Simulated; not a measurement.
# Sr6N12, PBE: a self-consistent calculation at fixed positions

Program: an electronic-structure code (development build), plane waves with its own PAW datasets. The cell is a slab in vacuum. It was generated, and needn't be a real material.

## Input

Lengths are in Å, energies in eV and positions fractional. Keys for the starting density, mixing and convergence are left out.

```yaml
crystal:
  lattice:
    - [3.908608, 0.0, 0.0]
    - [1.973762, -3.78244, 0.0]
    - [0.0, 0.0, 27.079429]
  atoms:
    - { symbol: Sr, position: [0.790341, 0.649923, 0.094771] }
    - { symbol: Sr, position: [0.545771, 0.152763, 0.222391] }
    - { symbol: Sr, position: [0.229713, 0.709275, 0.346132] }
    - { symbol: Sr, position: [0.981356, 0.248933, 0.470098] }
    - { symbol: Sr, position: [0.710778, 0.79885, 0.58936] }
    - { symbol: Sr, position: [0.473575, 0.33235, 0.714177] }
    - { symbol: "N", position: [0.316803, 0.528066, 0.02468] }
    - { symbol: "N", position: [0.089462, 0.039304, 0.149769] }
    - { symbol: "N", position: [0.810205, 0.586274, 0.273861] }
    - { symbol: "N", position: [0.575682, 0.108135, 0.394846] }
    - { symbol: "N", position: [0.304016, 0.690769, 0.518068] }
    - { symbol: "N", position: [0.031042, 0.209835, 0.64127] }
    - { symbol: "N", position: [0.503639, 0.207434, 0.048594] }
    - { symbol: "N", position: [0.204894, 0.780258, 0.17182] }
    - { symbol: "N", position: [0.962036, 0.311347, 0.295056] }
    - { symbol: "N", position: [0.68141, 0.839923, 0.420081] }
    - { symbol: "N", position: [0.430407, 0.399942, 0.540784] }
    - { symbol: "N", position: [0.148229, 0.935096, 0.668363] }
kpoints:
  mp_grid: { grid: [5, 5, 1], shift: [0.5, 0.0, 0.0] }
magnetization:
  spin_polarized: false
scf:
  occupations: { method: fermi_dirac }
  lower_state_search: "off"
hamiltonian:
  pseudopotentials: { kind: paw }
  xc: pbe
basis:
  ecutwfc: 420
```

## Result

- Free energy: -25878.5562 eV per cell, -1437.6976 eV per atom (its zero depends on the PAW datasets)
- Energy extrapolated to zero smearing: -25878.3685 eV per cell
- Valence electrons: 120
- k-points at the start of the run: 13
- Spin: not polarised

Electrons near each atom are the smooth valence density's integral over a sphere (radii in Å: Sr 1.40, N 1.02). The spheres may overlap, only waves up to 11 Å⁻¹ are summed, and the values aren't ionic charges.

| Atom | Electrons |
|---|---|
| Sr 1 | 8.08 |
| Sr 2 | 8.08 |
| Sr 3 | 8.08 |
| Sr 4 | 8.09 |
| Sr 5 | 8.06 |
| Sr 6 | 8.03 |
| N 7 | 4.81 |
| N 8 | 5.58 |
| N 9 | 5.47 |
| N 10 | 5.35 |
| N 11 | 5.27 |
| N 12 | 5.23 |
| N 13 | 4.88 |
| N 14 | 5.59 |
| N 15 | 5.47 |
| N 16 | 5.35 |
| N 17 | 5.27 |
| N 18 | 5.22 |

Long-wave Fourier components of the smooth valence density, as its integral over the cell times exp(-iG·r), in electrons:

| h k l | d, Å | Re | Im |
|---|---|---|---|
| 0 0 1 | 27.079 | -26.8 | -26.1 |
| 0 0 2 | 13.540 | 0.75 | -24.9 |
| 0 0 3 | 9.027 | 7.74 | -7.51 |
| 0 0 4 | 6.770 | -0.08 | -0.64 |
| 0 0 5 | 5.416 | -6.27 | -5.90 |
| 0 0 6 | 4.513 | 1.25 | -9.54 |
| 0 0 7 | 3.869 | 2.78 | -1.43 |
| 0 1 0 | 3.782 | -0.53 | -1.44 |
| 0 1 1 | 3.746 | 1.55 | -0.25 |
| 0 1 -1 | 3.746 | -8.87 | 1.14 |
| 0 1 2 | 3.643 | -3.61 | 2.69 |
| 0 1 -2 | 3.643 | -5.41 | 7.32 |
| 0 1 3 | 3.489 | -5.97 | -2.80 |
| 0 1 -3 | 3.489 | -2.29 | -1.06 |

This state isn't known to be the ground state.
